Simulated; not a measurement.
# IrCe2In8, PBE: a self-consistent calculation at fixed positions

Program: an electronic-structure code (development build), plane waves with its own PAW datasets. The cell is a slab in vacuum. It was generated, and needn't be a real material.

## Input

Lengths are in Å, energies in eV and positions fractional. Keys for the starting density, mixing and convergence are left out.

```yaml
crystal:
  lattice:
    - [12.224689, 0.0, 0.0]
    - [0.164772, 4.91115, 0.0]
    - [0.0, 0.0, 13.567037]
  atoms:
    - { symbol: Ir, position: [0.493102, 0.006292, 0.090285] }
    - { symbol: Ce, position: [0.796322, 0.012776, 0.094162] }
    - { symbol: Ce, position: [0.198257, 0.014486, 0.088436] }
    - { symbol: In, position: [0.001389, 0.495163, 0.093068] }
    - { symbol: In, position: [0.010361, 0.019613, 0.272068] }
    - { symbol: In, position: [0.625567, 0.022653, 0.267259] }
    - { symbol: In, position: [0.617204, 0.513043, 0.087767] }
    - { symbol: In, position: [0.385541, 0.020374, 0.26251] }
    - { symbol: In, position: [0.379018, 0.511689, 0.092361] }
    - { symbol: In, position: [0.807738, 0.526659, 0.264723] }
    - { symbol: In, position: [0.199839, 0.51856, 0.261102] }
kpoints:
  mp_grid: { grid: [2, 4, 1], shift: [0.0, 0.5, 0.0] }
magnetization:
  spin_polarized: false
scf:
  occupations: { method: fermi_dirac, width: 0.0831 }
  lower_state_search: "off"
hamiltonian:
  pseudopotentials: { kind: paw }
  xc: pbe
basis:
  ecutwfc: 420
```

## Result

- Free energy: -69866.6293 eV per cell, -6351.5118 eV per atom (its zero depends on the PAW datasets)
- Energy extrapolated to zero smearing: -69866.3530 eV per cell
- Valence electrons: 145
- k-points at the start of the run: 4
- Spin: not polarised

Electrons near each atom are the smooth valence density's integral over a sphere (radii in Å: Ir 1.40, Ce 1.40, In 1.40). The spheres may overlap, only waves up to 11 Å⁻¹ are summed, and the values aren't ionic charges.

| Atom | Electrons |
|---|---|
| Ir 1 | 15.80 |
| Ce 2 | 9.28 |
| Ce 3 | 9.28 |
| In 4 | 11.40 |
| In 5 | 11.32 |
| In 6 | 11.39 |
| In 7 | 11.47 |
| In 8 | 11.43 |
| In 9 | 11.51 |
| In 10 | 11.34 |
| In 11 | 11.35 |

Long-wave Fourier components of the smooth valence density, as its integral over the cell times exp(-iG·r), in electrons:

| h k l | d, Å | Re | Im |
|---|---|---|---|
| 0 0 1 | 13.567 | 58.5 | -104 |
| 1 0 0 | 12.218 | -13.0 | -1.30 |
| 1 0 1 | 9.079 | -14.5 | 4.18 |
| 1 0 -1 | 9.079 | -12.9 | -6.69 |
| 0 0 2 | 6.784 | -27.6 | -51.9 |
| 2 0 0 | 6.109 | 8.03 | -0.07 |
| 1 0 2 | 5.931 | -10.2 | 13.9 |
| 1 0 -2 | 5.931 | -7.22 | -14.0 |
| 2 0 1 | 5.570 | 10.7 | -1.34 |
| 2 0 -1 | 5.570 | 10.5 | 2.46 |
| 0 1 0 | 4.911 | 9.07 | -1.76 |
| 0 1 1 | 4.618 | -4.51 | -9.59 |
| 0 1 -1 | 4.618 | -1.64 | 9.04 |
| 1 1 0 | 4.611 | -16.1 | 0.22 |

This state isn't known to be the ground state.
